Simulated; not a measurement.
# Hg4O6, a composed functional: a self-consistent calculation at fixed positions

Program: an electronic-structure code (development build), plane waves with its own PAW datasets. The cell is a known structure type with other elements put in, then strained and with its atoms displaced. It was generated, and needn't be a real material.

## Input

Lengths are in Å, energies in eV and positions fractional. Keys for the starting density, mixing and convergence are left out.

```yaml
crystal:
  lattice:
    - [5.229494, -0.058894, 0.007767]
    - [-0.058894, 5.32929, -0.057271]
    - [0.007767, -0.057271, 5.331959]
  atoms:
    - { symbol: Hg, position: [0.740407, 0.729267, 0.745381] }
    - { symbol: Hg, position: [0.751209, 0.252069, 0.246523] }
    - { symbol: Hg, position: [0.267976, 0.25182, 0.765673] }
    - { symbol: Hg, position: [0.251734, 0.757929, 0.248323] }
    - { symbol: O, position: [0.004625, 0.486038, 0.50345] }
    - { symbol: O, position: [0.003016, 0.48352, 0.007764] }
    - { symbol: O, position: [0.510248, 0.987515, 0.500528] }
    - { symbol: O, position: [0.998487, 0.009036, 0.503399] }
    - { symbol: O, position: [0.493216, 0.002583, 0.01368] }
    - { symbol: O, position: [0.524354, 0.494247, 0.003031] }
kpoints:
  mp_grid: { grid: [4, 4, 4], shift: [0.0, 0.0, 0.5] }
magnetization:
  spin_polarized: false
scf:
  occupations: { method: cold, width: 0.0505 }
  lower_state_search: "off"
hamiltonian:
  pseudopotentials: { kind: paw }
  xc: { exchange: r2scan, correlation: pbesol }
basis:
  ecutwfc: 500
```

## Result

- Free energy: -58769.9208 eV per cell, -5876.9921 eV per atom (its zero depends on the PAW datasets)
- Energy extrapolated to zero smearing: -58769.9204 eV per cell
- Valence electrons: 116
- k-points at the start of the run: 32
- Spin: not polarised

Electrons near each atom are the smooth valence density's integral over a sphere (radii in Å: Hg 1.40, O 0.95). The spheres may overlap, only waves up to 11 Å⁻¹ are summed, and the values aren't ionic charges.

| Atom | Electrons |
|---|---|
| Hg 1 | 18.47 |
| Hg 2 | 18.53 |
| Hg 3 | 18.48 |
| Hg 4 | 18.48 |
| O 5 | 5.49 |
| O 6 | 5.52 |
| O 7 | 5.51 |
| O 8 | 5.47 |
| O 9 | 5.54 |
| O 10 | 5.56 |

Long-wave Fourier components of the smooth valence density, as its integral over the cell times exp(-iG·r), in electrons:

| h k l | d, Å | Re | Im |
|---|---|---|---|
| 0 0 1 | 5.331 | 1.68 | -0.65 |
| 0 1 0 | 5.327 | -1.73 | -1.36 |
| 1 0 0 | 5.229 | -2.86 | 0.81 |
| 0 1 -1 | 3.809 | -10.1 | 0.20 |
| 1 -1 0 | 3.774 | -10.1 | -2.12 |
| 1 0 1 | 3.738 | -10.3 | -3.41 |
| 0 1 1 | 3.729 | -9.94 | -5.09 |
| 1 0 -1 | 3.728 | -9.91 | 0.53 |
| 1 1 0 | 3.691 | -9.74 | -3.82 |
| 1 -1 1 | 3.105 | 1.98 | 49.4 |
| 1 -1 -1 | 3.056 | -1.21 | -53.0 |
| 1 1 -1 | 3.053 | -0.27 | 49.4 |
| 1 1 1 | 3.016 | -0.65 | -49.4 |
| 0 0 2 | 2.666 | -20.4 | -0.82 |

This state isn't known to be the ground state.
